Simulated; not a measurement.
# FePd, r2SCAN: a self-consistent calculation at fixed positions

Program: an electronic-structure code (development build), plane waves with its own PAW datasets. The cell is a known structure type with other elements put in, at an estimated volume. It was generated, and needn't be a real material.

## Input

Lengths are in Å, energies in eV and positions fractional. Keys for the starting density, mixing and convergence are left out.

```yaml
crystal:
  lattice:
    - [2.850092, 0.0, 0.0]
    - [0.0, 2.850092, 0.0]
    - [0.0, 0.0, 3.551471]
  atoms:
    - { symbol: Fe, position: [0.0, 0.0, 0.0], spin: 4.0 }
    - { symbol: Pd, position: [0.5, 0.5, 0.5], spin: 1.0 }
kpoints:
  mp_grid: { grid: [6, 6, 5], shift: [0.0, 0.0, 0.0] }
magnetization:
  spin_polarized: true
scf:
  occupations: { method: fermi_dirac }
hamiltonian:
  pseudopotentials: { kind: paw }
  xc: r2scan
basis:
  ecutwfc: 500
```

## Result

- Free energy: -11471.8026 eV per cell, -5735.9013 eV per atom (its zero depends on the PAW datasets)
- Energy extrapolated to zero smearing: -11471.7745 eV per cell
- Valence electrons: 34
- k-points at the start of the run: 30
- Spin: collinear
- Total spin moment of the cell: about 3.6 μB

Electrons near each atom are the smooth valence density's integral over a sphere (radii in Å: Fe 1.40, Pd 1.40). The spheres may overlap, only waves up to 11 Å⁻¹ are summed, and the values aren't ionic charges. The spin moments are the program's own, from other spheres that don't overlap.

| Atom | Electrons | Spin moment, μB |
|---|---|---|
| Fe 1 | 15.35 | 3.37 |
| Pd 2 | 17.45 | 0.35 |

Long-wave Fourier components of the smooth valence density, as its integral over the cell times exp(-iG·r), in electrons:

| h k l | d, Å | Re | Im |
|---|---|---|---|
| 0 0 1 | 3.551 | -0.72 | 0.00 |
| 0 1 0 | 2.850 | -0.18 | 0.00 |
| 1 0 0 | 2.850 | -0.18 | 0.00 |
| 0 1 1 | 2.223 | 17.7 | 0.00 |
| 0 1 -1 | 2.223 | 17.7 | 0.00 |
| 1 0 1 | 2.223 | 17.7 | 0.00 |
| 1 0 -1 | 2.223 | 17.7 | 0.00 |
| 1 1 0 | 2.015 | 15.9 | 0.00 |
| 1 -1 0 | 2.015 | 15.9 | 0.00 |
| 0 0 2 | 1.776 | 13.5 | 0.00 |
| 1 1 1 | 1.753 | 1.40 | 0.00 |
| 1 1 -1 | 1.753 | 1.40 | 0.00 |
| 1 -1 1 | 1.753 | 1.40 | 0.00 |
| 1 -1 -1 | 1.753 | 1.40 | 0.00 |

This state isn't known to be the ground state.
